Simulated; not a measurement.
# BV4Se8, r2SCAN: a self-consistent calculation at fixed positions

Program: an electronic-structure code (development build), plane waves with its own PAW datasets. The cell is a known structure type with other elements put in, then strained and with its atoms displaced. It was generated, and needn't be a real material.

## Input

Lengths are in Å, energies in eV and positions fractional. Keys for the starting density, mixing and convergence are left out.

```yaml
crystal:
  lattice:
    - [3.559338, 6.019858, 0.023331]
    - [-3.697388, 6.099562, 0.023723]
    - [0.045695, -4.017455, 5.903922]
  atoms:
    - { symbol: B, position: [0.024499, 0.98987, 0.985752] }
    - { symbol: V, position: [0.347661, 0.382647, 0.533342] }
    - { symbol: V, position: [0.803105, 0.424853, 0.645676] }
    - { symbol: V, position: [0.414158, 0.819444, 0.601602] }
    - { symbol: Se, position: [0.131383, 0.131263, 0.411545] }
    - { symbol: Se, position: [0.092311, 0.143528, 0.86304] }
    - { symbol: Se, position: [0.593666, 0.094139, 0.798185] }
    - { symbol: Se, position: [0.144035, 0.533897, 0.830568] }
    - { symbol: V, position: [0.386361, 0.430808, 0.211425] }
    - { symbol: Se, position: [0.616757, 0.637804, 0.333458] }
    - { symbol: Se, position: [0.09762, 0.634755, 0.358578] }
    - { symbol: Se, position: [0.617218, 0.11386, 0.388348] }
    - { symbol: Se, position: [0.663641, 0.625549, 0.926413] }
kpoints:
  mp_grid: { grid: [3, 3, 3], shift: [0.5, 0.5, 0.5] }
magnetization:
  spin_polarized: false
scf:
  occupations: { method: fermi_dirac }
  lower_state_search: "off"
hamiltonian:
  pseudopotentials: { kind: paw }
  xc: r2scan
basis:
  ecutwfc: 500
```

## Result

- Free energy: -55653.9380 eV per cell, -4281.0722 eV per atom (its zero depends on the PAW datasets)
- Energy extrapolated to zero smearing: -55653.7855 eV per cell
- Valence electrons: 183
- k-points at the start of the run: 14
- Spin: not polarised

Electrons near each atom are the smooth valence density's integral over a sphere (radii in Å: B 1.15, V 1.40, Se 1.40). The spheres may overlap, only waves up to 11 Å⁻¹ are summed, and the values aren't ionic charges.

| Atom | Electrons |
|---|---|
| B 1 | 2.27 |
| V 2 | 12.60 |
| V 3 | 12.39 |
| V 4 | 12.26 |
| Se 5 | 15.04 |
| Se 6 | 15.17 |
| Se 7 | 15.07 |
| Se 8 | 15.09 |
| V 9 | 12.40 |
| Se 10 | 15.19 |
| Se 11 | 15.39 |
| Se 12 | 15.24 |
| Se 13 | 15.13 |

Long-wave Fourier components of the smooth valence density, as its integral over the cell times exp(-iG·r), in electrons:

| h k l | d, Å | Re | Im |
|---|---|---|---|
| 0 1 0 | 5.934 | -23.2 | -11.4 |
| 0 0 1 | 5.920 | -28.0 | 10.4 |
| 1 0 0 | 5.830 | -17.1 | -10.5 |
| 1 1 -1 | 5.721 | -17.2 | 5.69 |
| 0 1 -1 | 5.122 | -11.5 | -1.79 |
| 1 0 -1 | 5.054 | 16.2 | 1.50 |
| 1 1 0 | 5.022 | -10.1 | -3.03 |
| 0 1 1 | 3.633 | 6.38 | 11.8 |
| 1 -1 0 | 3.628 | 7.20 | 10.8 |
| 1 0 1 | 3.609 | 5.41 | 15.2 |
| 1 1 -2 | 3.568 | 8.11 | -3.99 |
| 1 2 -1 | 3.563 | 7.08 | -4.02 |
| 2 1 -1 | 3.496 | 3.80 | -6.43 |
| 0 2 -1 | 3.093 | 17.6 | -16.5 |

This state isn't known to be the ground state.
